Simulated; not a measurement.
# W8Sb16, r2SCAN: a self-consistent calculation at fixed positions

Program: an electronic-structure code (development build), plane waves with its own PAW datasets. The cell is a slab in vacuum. It was generated, and needn't be a real material.

## Input

Lengths are in Å, energies in eV and positions fractional. Keys for the starting density, mixing and convergence are left out.

```yaml
crystal:
  lattice:
    - [6.478015, 0.0, 0.0]
    - [-0.002806, 4.579994, 0.0]
    - [0.0, 0.0, 25.980399]
  atoms:
    - { symbol: W, position: [0.270745, 0.241021, 0.037599] }
    - { symbol: W, position: [0.761245, 0.744354, 0.136856] }
    - { symbol: W, position: [0.259739, 0.265707, 0.213827] }
    - { symbol: W, position: [0.758227, 0.745854, 0.311674] }
    - { symbol: W, position: [0.253324, 0.238693, 0.393296] }
    - { symbol: W, position: [0.762541, 0.745402, 0.489061] }
    - { symbol: W, position: [0.248385, 0.250191, 0.573711] }
    - { symbol: W, position: [0.726028, 0.768875, 0.662008] }
    - { symbol: Sb, position: [0.506162, 0.764784, 0.04376] }
    - { symbol: Sb, position: [0.970772, 0.215496, 0.134747] }
    - { symbol: Sb, position: [0.495831, 0.760365, 0.217985] }
    - { symbol: Sb, position: [0.01539, 0.253662, 0.305902] }
    - { symbol: Sb, position: [0.508539, 0.734464, 0.40033] }
    - { symbol: Sb, position: [0.012209, 0.28495, 0.48666] }
    - { symbol: Sb, position: [0.492875, 0.73929, 0.574146] }
    - { symbol: Sb, position: [0.001648, 0.249349, 0.65965] }
    - { symbol: Sb, position: [0.993728, 0.746523, 0.049051] }
    - { symbol: Sb, position: [0.496169, 0.269363, 0.133732] }
    - { symbol: Sb, position: [0.998645, 0.75417, 0.217384] }
    - { symbol: Sb, position: [0.496654, 0.263013, 0.30392] }
    - { symbol: Sb, position: [0.031755, 0.736316, 0.39644] }
    - { symbol: Sb, position: [0.4888, 0.236659, 0.483901] }
    - { symbol: Sb, position: [0.022022, 0.762709, 0.568381] }
    - { symbol: Sb, position: [0.462531, 0.285876, 0.664234] }
kpoints:
  mp_grid: { grid: [3, 4, 1], shift: [0.0, 0.0, 0.0] }
magnetization:
  spin_polarized: false
scf:
  occupations: { method: fermi_dirac, width: 0.1052 }
  lower_state_search: "off"
hamiltonian:
  pseudopotentials: { kind: paw }
  xc: r2scan
basis:
  ecutwfc: 500
```

## Result

- Free energy: -187141.9214 eV per cell, -7797.5801 eV per atom (its zero depends on the PAW datasets)
- Energy extrapolated to zero smearing: -187141.3683 eV per cell
- Valence electrons: 352
- k-points at the start of the run: 7
- Spin: not polarised

Electrons near each atom are the smooth valence density's integral over a sphere (radii in Å: W 1.40, Sb 1.40). The spheres may overlap, only waves up to 11 Å⁻¹ are summed, and the values aren't ionic charges.

| Atom | Electrons |
|---|---|
| W 1 | 12.20 |
| W 2 | 12.76 |
| W 3 | 12.65 |
| W 4 | 12.43 |
| W 5 | 12.61 |
| W 6 | 12.52 |
| W 7 | 12.70 |
| W 8 | 12.19 |
| Sb 9 | 13.15 |
| Sb 10 | 13.31 |
| Sb 11 | 13.28 |
| Sb 12 | 13.23 |
| Sb 13 | 13.23 |
| Sb 14 | 13.28 |
| Sb 15 | 13.27 |
| Sb 16 | 13.13 |
| Sb 17 | 13.12 |
| Sb 18 | 13.28 |
| Sb 19 | 13.29 |
| Sb 20 | 13.22 |
| Sb 21 | 13.28 |
| Sb 22 | 13.21 |
| Sb 23 | 13.30 |
| Sb 24 | 13.16 |

Long-wave Fourier components of the smooth valence density, as its integral over the cell times exp(-iG·r), in electrons:

| h k l | d, Å | Re | Im |
|---|---|---|---|
| 0 0 1 | 25.980 | -75.7 | -102 |
| 0 0 2 | 12.990 | 20.6 | -76.9 |
| 0 0 3 | 8.660 | 13.0 | -5.12 |
| 0 0 4 | 6.495 | -17.6 | -7.40 |
| 1 0 0 | 6.478 | -2.08 | -8.14 |
| 1 0 1 | 6.286 | -4.94 | -0.85 |
| 1 0 -1 | 6.286 | 1.08 | 3.05 |
| 1 0 2 | 5.797 | 5.37 | -12.2 |
| 1 0 -2 | 5.797 | -4.00 | -14.5 |
| 0 0 5 | 5.196 | -0.21 | -29.4 |
| 1 0 3 | 5.187 | 3.23 | -5.65 |
| 1 0 -3 | 5.187 | -12.7 | -7.70 |
| 1 0 4 | 4.587 | -10.0 | -9.87 |
| 1 0 -4 | 4.587 | 6.79 | -2.15 |

This state isn't known to be the ground state.
